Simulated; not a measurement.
# Li12Br4O4, r2SCAN: a self-consistent calculation at fixed positions

Program: an electronic-structure code (development build), plane waves with its own PAW datasets. The cell is strained, with displaced atoms. It was generated, and needn't be a real material.

## Input

Lengths are in Å, energies in eV and positions fractional. Keys for the starting density, mixing and convergence are left out.

```yaml
crystal:
  lattice:
    - [7.911124, 4.08548, -0.070835]
    - [-0.02266, 8.216279, -0.02227]
    - [-0.02985, -0.011135, 3.978505]
  atoms:
    - { symbol: Li, position: [0.220043, 0.393601, 0.00853] }
    - { symbol: Li, position: [0.267593, 0.873833, 0.061648] }
    - { symbol: Li, position: [0.754904, 0.131498, 0.02449] }
    - { symbol: Li, position: [0.737838, 0.639651, 0.016453] }
    - { symbol: Li, position: [0.996082, 0.242495, 0.00451] }
    - { symbol: Li, position: [0.993431, 0.745585, 0.980391] }
    - { symbol: Li, position: [0.506853, 0.002758, 0.977278] }
    - { symbol: Li, position: [0.523001, 0.490509, 0.007269] }
    - { symbol: Li, position: [0.998403, 0.995489, 0.527811] }
    - { symbol: Li, position: [0.005755, 0.520595, 0.542358] }
    - { symbol: Li, position: [0.522695, 0.244844, 0.548566] }
    - { symbol: Li, position: [0.481879, 0.779248, 0.531999] }
    - { symbol: Br, position: [0.268961, 0.113217, 0.44928] }
    - { symbol: Br, position: [0.257961, 0.607453, 0.511346] }
    - { symbol: Br, position: [0.759611, 0.360279, 0.484858] }
    - { symbol: Br, position: [0.720145, 0.899672, 0.486749] }
    - { symbol: O, position: [0.012441, 0.99403, 0.001812] }
    - { symbol: O, position: [0.991521, 0.515466, 0.998416] }
    - { symbol: O, position: [0.495799, 0.246235, 0.013095] }
    - { symbol: O, position: [0.484314, 0.784438, 0.015761] }
kpoints:
  mp_grid: { grid: [3, 3, 5], shift: [0.0, 0.5, 0.0] }
magnetization:
  spin_polarized: false
scf:
  occupations: { method: fermi_dirac }
  lower_state_search: "off"
hamiltonian:
  pseudopotentials: { kind: paw }
  xc: r2scan
basis:
  ecutwfc: 500
```

## Result

- Free energy: -15932.4486 eV per cell, -796.6224 eV per atom (its zero depends on the PAW datasets)
- Energy extrapolated to zero smearing: -15932.4486 eV per cell
- Valence electrons: 88
- k-points at the start of the run: 23
- Spin: not polarised

Electrons near each atom are the smooth valence density's integral over a sphere (radii in Å: Li 1.40, Br 1.40, O 0.95). The spheres may overlap, only waves up to 11 Å⁻¹ are summed, and the values aren't ionic charges.

| Atom | Electrons |
|---|---|
| Li 1 | 3.29 |
| Li 2 | 3.69 |
| Li 3 | 3.04 |
| Li 4 | 3.02 |
| Li 5 | 2.93 |
| Li 6 | 3.09 |
| Li 7 | 3.43 |
| Li 8 | 2.76 |
| Li 9 | 3.13 |
| Li 10 | 3.26 |
| Li 11 | 3.27 |
| Li 12 | 3.20 |
| Br 13 | 6.21 |
| Br 14 | 6.17 |
| Br 15 | 6.19 |
| Br 16 | 6.21 |
| O 17 | 5.68 |
| O 18 | 5.72 |
| O 19 | 5.68 |
| O 20 | 5.73 |

Long-wave Fourier components of the smooth valence density, as the integral over the cell of the density times exp(-iG·r), in electrons:

| h k l | d, Å | Re | Im |
|---|---|---|---|
| 1 0 0 | 7.922 | -1.73 | -0.35 |
| 0 1 0 | 7.311 | 2.95 | -0.13 |
| 1 1 0 | 7.277 | -1.58 | 0.59 |
| 1 -1 0 | 4.454 | -5.11 | -0.24 |
| 2 1 0 | 4.431 | 0.92 | 0.90 |
| 1 2 0 | 4.108 | 12.4 | -5.35 |
| 0 0 1 | 3.978 | 13.2 | -1.86 |
| 2 0 0 | 3.961 | 13.3 | 0.21 |
| 0 2 0 | 3.655 | 2.24 | 1.22 |
| 2 2 0 | 3.638 | 0.65 | -1.05 |
| 1 0 -1 | 3.577 | 1.86 | -1.24 |
| 1 0 1 | 3.534 | 0.46 | 0.83 |
| 1 1 -1 | 3.508 | 1.12 | -0.91 |
| 0 1 1 | 3.497 | -0.55 | -0.67 |

This state isn't known to be the ground state.
